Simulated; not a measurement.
# Co2Ti, a composed functional: a self-consistent calculation at fixed positions

Program: an electronic-structure code (development build), plane waves with its own PAW datasets. The cell is a known structure type with other elements put in, at an estimated volume. It was generated, and needn't be a real material.

## Input

Lengths are in Å, energies in eV and positions fractional. Keys for the starting density, mixing and convergence are left out.

```yaml
crystal:
  lattice:
    - [0.0, 3.587186, 0.0]
    - [3.587186, 0.0, 0.0]
    - [1.793593, 1.793593, -4.38855]
  atoms:
    - { symbol: Co, position: [0.75, 0.25, 0.5] }
    - { symbol: Co, position: [0.25, 0.75, 0.5] }
    - { symbol: Ti, position: [0.0, 0.0, 0.0] }
kpoints:
  mp_grid: { grid: [3, 3, 3], shift: [0, 0, 0] }
magnetization:
  spin_polarized: false
scf:
  occupations: { method: fermi_dirac }
hamiltonian:
  pseudopotentials: { kind: paw }
  xc: { exchange: pbe, correlation: pbe, exx: { coeff: 0.134 } }
basis:
  ecutwfc: 420
```

## Result

The hybrid ran on the mesh above. Its free energy and density were then corrected to a 5×5×4 mesh, by adding the change that a PBE run showed between the two meshes.

- Free energy: -12745.9928 eV per cell, -4248.6643 eV per atom (its zero depends on the PAW datasets)
- Valence electrons: 46
- k-points at the start of the run: 6
- Spin: not polarised

Electrons near each atom are the smooth valence density's integral over a sphere (radii in Å: Co 1.39, Ti 1.40). The spheres may overlap, only waves up to 11 Å⁻¹ are summed, and the values aren't ionic charges.

| Atom | Electrons |
|---|---|
| Co 1 | 16.43 |
| Co 2 | 16.43 |
| Ti 3 | 10.37 |

Long-wave Fourier components of the smooth valence density, as the integral over the cell of the density times exp(-iG·r), in electrons:

| h k l | d, Å | Re | Im |
|---|---|---|---|
| 0 0 1 | 4.389 | -20.1 | 0.00 |
| 0 1 0 | 3.321 | 7.70 | 0.00 |
| 0 1 1 | 3.321 | 7.70 | 0.00 |
| 1 0 0 | 3.321 | 7.70 | 0.00 |
| 1 0 1 | 3.321 | 7.70 | 0.00 |
| 1 1 1 | 2.537 | -16.6 | 0.00 |
| 1 -1 0 | 2.537 | -16.6 | 0.00 |
| 0 1 2 | 2.267 | 5.46 | 0.00 |
| 0 1 -1 | 2.267 | 5.46 | 0.00 |
| 1 0 2 | 2.267 | 5.46 | 0.00 |
| 1 0 -1 | 2.267 | 5.46 | 0.00 |
| 1 1 0 | 2.196 | 26.0 | 0.00 |
| 1 1 2 | 2.196 | 26.0 | 0.00 |
| 1 -1 1 | 2.196 | 26.0 | 0.00 |

A later search on this cell and these settings reached a state 14 meV per atom lower, so the state above isn't the ground state. Spin polarisation was switched off, and a magnetic state may lie much lower.
